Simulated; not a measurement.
# Pr2S2Te4, LDA +U: a self-consistent calculation at fixed positions

Program: an electronic-structure code (development build), plane waves with its own PAW datasets. The cell is a known structure type with other elements put in, then strained and with its atoms displaced. It was generated, and needn't be a real material.

## Input

Lengths are in Å, energies in eV and positions fractional. Keys for the starting density, mixing and convergence are left out.

```yaml
crystal:
  lattice:
    - [4.214323, 0.009012, -0.131679]
    - [2.080693, -12.846057, 0.153644]
    - [0.131988, 0.074909, -4.399372]
  atoms:
    - { symbol: Pr, position: [0.175926, 0.651398, 0.758658], spin: 2.0 }
    - { symbol: Pr, position: [0.799384, 0.345174, 0.225637], spin: -2.0 }
    - { symbol: S, position: [0.28969, 0.408979, 0.724092] }
    - { symbol: S, position: [0.762536, 0.591706, 0.281482] }
    - { symbol: Te, position: [0.976125, 0.142534, 0.757861] }
    - { symbol: Te, position: [0.093698, 0.852655, 0.249325] }
    - { symbol: Te, position: [0.576269, 0.85547, 0.771286] }
    - { symbol: Te, position: [0.416822, 0.154462, 0.242669] }
kpoints:
  mp_grid: { grid: [4, 2, 4], shift: [0.5, 0.5, 0.5] }
magnetization:
  spin_polarized: true
scf:
  occupations: { method: fermi_dirac }
hamiltonian:
  pseudopotentials: { kind: paw }
  xc: lda
  hubbard:
    sites: [{ species: Pr, l: f, u_eff: 6.21 }]
    projectors: all-electron-ortho-atomic
basis:
  ecutwfc: 420
```

## Result

- Free energy: -42558.4536 eV per cell, -5319.8067 eV per atom (its zero depends on the PAW datasets)
- Energy extrapolated to zero smearing: -42558.4249 eV per cell
- Valence electrons: 102
- k-points at the start of the run: 16
- Spin: collinear
- Total spin moment of the cell: about 0.0 μB

Electrons near each atom are the smooth valence density's integral over a sphere (radii in Å: Pr 1.40, S 1.32, Te 1.40). The spheres may overlap, only waves up to 11 Å⁻¹ are summed, and the values aren't ionic charges. The spin moments are the program's own, from other spheres that don't overlap.

| Atom | Electrons | Spin moment, μB |
|---|---|---|
| Pr 1 | 10.23 | 1.99 |
| Pr 2 | 10.24 | -1.99 |
| S 3 | 5.20 | 0.02 |
| S 4 | 5.21 | -0.01 |
| Te 5 | 14.09 | 0.01 |
| Te 6 | 14.09 | -0.01 |
| Te 7 | 14.09 | -0.01 |
| Te 8 | 14.13 | 0.01 |

Long-wave Fourier components of the smooth valence density, as its integral over the cell times exp(-iG·r), in electrons:

| h k l | d, Å | Re | Im |
|---|---|---|---|
| 0 1 0 | 12.845 | 13.4 | -0.41 |
| 0 2 0 | 6.423 | -18.3 | 0.16 |
| 0 0 1 | 4.391 | 3.02 | -0.02 |
| 0 3 0 | 4.282 | -27.3 | 1.63 |
| 0 1 -1 | 4.199 | 11.0 | -0.97 |
| 1 0 0 | 4.155 | 6.10 | -4.63 |
| 1 1 0 | 4.151 | 3.28 | -2.47 |
| 0 1 1 | 4.113 | -6.89 | 0.23 |
| 1 -1 0 | 3.781 | -6.39 | -3.32 |
| 1 2 0 | 3.773 | -9.73 | -2.85 |
| 0 2 -1 | 3.684 | -8.95 | -1.05 |
| 0 2 1 | 3.569 | 5.27 | 3.40 |
| 1 -2 0 | 3.260 | 6.56 | 5.55 |
| 1 3 0 | 3.252 | 0.86 | 3.37 |

This state isn't known to be the ground state. An open f shell has many self-consistent states, and a run often ends in a higher one.
